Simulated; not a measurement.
# ClPd, a composed functional: a self-consistent calculation at fixed positions

Program: an electronic-structure code (development build), plane waves with its own PAW datasets. The cell is a known structure type with other elements put in, at an estimated volume. It was generated, and needn't be a real material.

## Input

Lengths are in Å, energies in eV and positions fractional. Keys for the starting density, mixing and convergence are left out.

```yaml
crystal:
  lattice:
    - [0.0, 2.95367295, 2.95367295]
    - [2.95367295, 0.0, 2.95367295]
    - [2.95367295, 2.95367295, 0.0]
  atoms:
    - { symbol: Cl, position: [0.0, 0.0, 0.0] }
    - { symbol: Pd, position: [0.25, 0.25, 0.25] }
kpoints:
  mp_grid: { grid: [5, 5, 5], shift: [0.0, 0.0, 0.0] }
magnetization:
  spin_polarized: false
scf:
  occupations: { method: fermi_dirac }
  lower_state_search: "off"
hamiltonian:
  pseudopotentials: { kind: paw }
  xc:
    exchange: { pbe: { weight: 1.0, kappa: 1.295, mu: 0.1152 } }
    correlation: pbe
basis:
  ecutwfc: 420
```

## Result

- Free energy: -7949.2903 eV per cell, -3974.6451 eV per atom (its zero depends on the PAW datasets)
- Energy extrapolated to zero smearing: -7949.2341 eV per cell
- Valence electrons: 25
- k-points at the start of the run: 10
- Spin: not polarised

Electrons near each atom are the smooth valence density's integral over a sphere (radii in Å: Cl 1.28, Pd 1.40). The spheres may overlap, only waves up to 11 Å⁻¹ are summed, and the values aren't ionic charges.

| Atom | Electrons |
|---|---|
| Cl 1 | 6.16 |
| Pd 2 | 16.99 |

Long-wave Fourier components of the smooth valence density, as its integral over the cell times exp(-iG·r), in electrons:

| h k l | d, Å | Re | Im |
|---|---|---|---|
| 1 1 1 | 3.411 | 4.03 | 12.7 |
| 0 0 1 | 3.411 | 4.03 | -12.7 |
| 0 1 0 | 3.411 | 4.03 | -12.7 |
| 1 0 0 | 3.411 | 4.03 | -12.7 |
| 0 1 1 | 2.954 | -8.15 | 0.00 |
| 1 0 1 | 2.954 | -8.15 | 0.00 |
| 1 1 0 | 2.954 | -8.15 | 0.00 |
| 1 2 1 | 2.089 | 9.53 | 0.00 |
| 2 1 1 | 2.089 | 9.53 | 0.00 |
| 1 1 2 | 2.089 | 9.53 | 0.00 |
| 1 -1 0 | 2.089 | 9.53 | 0.00 |
| 0 1 -1 | 2.089 | 9.53 | 0.00 |
| 1 0 -1 | 2.089 | 9.53 | 0.00 |
| 1 2 2 | 1.781 | 0.82 | -6.16 |

This state isn't known to be the ground state.
